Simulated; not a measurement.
# Os2P4, PBE: a self-consistent calculation at fixed positions

Program: an electronic-structure code (development build), plane waves with its own PAW datasets. The cell is disordered. It was generated, and needn't be a real material.

## Input

Lengths are in Å, energies in eV and positions fractional. Keys for the starting density, mixing and convergence are left out.

```yaml
crystal:
  lattice:
    - [4.775379, -0.373318, -1.112762]
    - [-0.17805, 4.179197, -0.174786]
    - [0.231463, 0.886698, 4.752653]
  atoms:
    - { symbol: Os, position: [0.251684, 0.049705, 0.055954] }
    - { symbol: Os, position: [0.689991, 0.054668, 0.756814] }
    - { symbol: P, position: [0.828189, 0.95632, 0.302521] }
    - { symbol: P, position: [0.666955, 0.494726, 0.077879] }
    - { symbol: P, position: [0.01138, 0.597517, 0.742054] }
    - { symbol: P, position: [0.376205, 0.47321, 0.423824] }
kpoints:
  mp_grid: { grid: [4, 4, 4], shift: [0.0, 0.5, 0.5] }
magnetization:
  spin_polarized: false
scf:
  occupations: { method: fermi_dirac }
  lower_state_search: "off"
hamiltonian:
  pseudopotentials: { kind: paw }
  xc: pbe
basis:
  ecutwfc: 420
```

## Result

- Free energy: -25788.2254 eV per cell, -4298.0376 eV per atom (its zero depends on the PAW datasets)
- Energy extrapolated to zero smearing: -25788.1492 eV per cell
- Valence electrons: 52
- k-points at the start of the run: 32
- Spin: not polarised

Electrons near each atom are the smooth valence density's integral over a sphere (radii in Å: Os 1.40, P 1.39). The spheres may overlap, only waves up to 11 Å⁻¹ are summed, and the values aren't ionic charges.

| Atom | Electrons |
|---|---|
| Os 1 | 14.67 |
| Os 2 | 14.82 |
| P 3 | 4.75 |
| P 4 | 4.79 |
| P 5 | 4.51 |
| P 6 | 4.39 |

Long-wave Fourier components of the smooth valence density, as the integral over the cell of the density times exp(-iG·r), in electrons:

| h k l | d, Å | Re | Im |
|---|---|---|---|
| 1 0 0 | 4.811 | -3.90 | 2.26 |
| 0 0 1 | 4.717 | 11.0 | 5.34 |
| 0 1 0 | 4.131 | 16.8 | -5.69 |
| 1 0 -1 | 3.713 | 11.1 | -5.81 |
| 0 1 1 | 3.315 | 10.2 | 1.44 |
| 1 -1 0 | 3.272 | -1.27 | -2.23 |
| 1 0 1 | 3.104 | -10.4 | -7.82 |
| 1 -1 -1 | 3.013 | 9.50 | 0.18 |
| 1 1 0 | 3.013 | -2.20 | 3.10 |
| 0 1 -1 | 2.935 | 6.41 | -6.83 |
| 1 1 -1 | 2.564 | 7.35 | -7.32 |
| 1 1 1 | 2.514 | -11.7 | -9.06 |
| 1 -1 1 | 2.450 | -5.34 | -14.9 |
| 2 0 0 | 2.406 | -12.1 | -3.85 |

This state isn't known to be the ground state.
